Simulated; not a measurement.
# Ru2Sb6Ho, r2SCAN: a self-consistent calculation at fixed positions

Program: an electronic-structure code (development build), plane waves with its own PAW datasets. The cell is a stack of two films. It was generated, and needn't be a real material.

## Input

Lengths are in Å, energies in eV and positions fractional. Keys for the starting density, mixing and convergence are left out.

```yaml
crystal:
  lattice:
    - [3.35076, 0.000124, -0.000933]
    - [-0.000275, -7.42875, 0.001381]
    - [-0.002584, -0.001726, 9.283012]
  atoms:
    - { symbol: Ru, position: [0.269746, 0.429875, 0.531434] }
    - { symbol: Ru, position: [0.881336, 0.957993, 0.216591] }
    - { symbol: Sb, position: [0.414838, 0.782756, 0.048105] }
    - { symbol: Sb, position: [0.431606, 0.035953, 0.427119] }
    - { symbol: Sb, position: [0.852592, 0.545099, 0.341961] }
    - { symbol: Sb, position: [0.813396, 0.307274, 0.167611] }
    - { symbol: Sb, position: [0.039962, 0.969811, 0.855862] }
    - { symbol: Sb, position: [0.770809, 0.629829, 0.667184] }
    - { symbol: Ho, position: [0.510289, 0.327607, 0.855259] }
kpoints:
  mp_grid: { grid: [5, 3, 2], shift: [0.5, 0.0, 0.5] }
magnetization:
  spin_polarized: false
scf:
  occupations: { method: fermi_dirac }
  lower_state_search: standard
hamiltonian:
  pseudopotentials: { kind: paw }
  xc: r2scan
basis:
  ecutwfc: 500
```

## Result

- Free energy: -62101.3481 eV per cell, -6900.1498 eV per atom (its zero depends on the PAW datasets)
- Energy extrapolated to zero smearing: -62101.0923 eV per cell
- Valence electrons: 143
- k-points at the start of the run: 15
- Spin: not polarised

Electrons near each atom are the smooth valence density's integral over a sphere (radii in Å: Ru 1.40, Sb 1.40, Ho 1.40). The spheres may overlap, only waves up to 11 Å⁻¹ are summed, and the values aren't ionic charges.

| Atom | Electrons |
|---|---|
| Ru 1 | 15.31 |
| Ru 2 | 15.24 |
| Sb 3 | 13.27 |
| Sb 4 | 13.06 |
| Sb 5 | 13.45 |
| Sb 6 | 13.33 |
| Sb 7 | 13.19 |
| Sb 8 | 13.24 |
| Ho 9 | 18.94 |

Long-wave Fourier components of the smooth valence density, as its integral over the cell times exp(-iG·r), in electrons:

| h k l | d, Å | Re | Im |
|---|---|---|---|
| 0 0 1 | 9.283 | 2.19 | -7.31 |
| 0 1 0 | 7.429 | -5.88 | -5.62 |
| 0 1 1 | 5.801 | 20.2 | -12.1 |
| 0 1 -1 | 5.799 | 15.2 | 12.3 |
| 0 0 2 | 4.641 | -6.59 | 10.7 |
| 0 1 2 | 3.937 | 11.0 | 12.3 |
| 0 1 -2 | 3.936 | -17.1 | -7.17 |
| 0 2 0 | 3.714 | 18.3 | 21.6 |
| 0 2 1 | 3.449 | -28.5 | 11.9 |
| 0 2 -1 | 3.448 | -29.1 | 30.6 |
| 1 0 0 | 3.351 | -4.90 | 12.5 |
| 1 0 -1 | 3.152 | -14.5 | 17.2 |
| 1 0 1 | 3.151 | 10.1 | -7.03 |
| 0 0 3 | 3.094 | -22.2 | 5.43 |

This state isn't known to be the ground state.
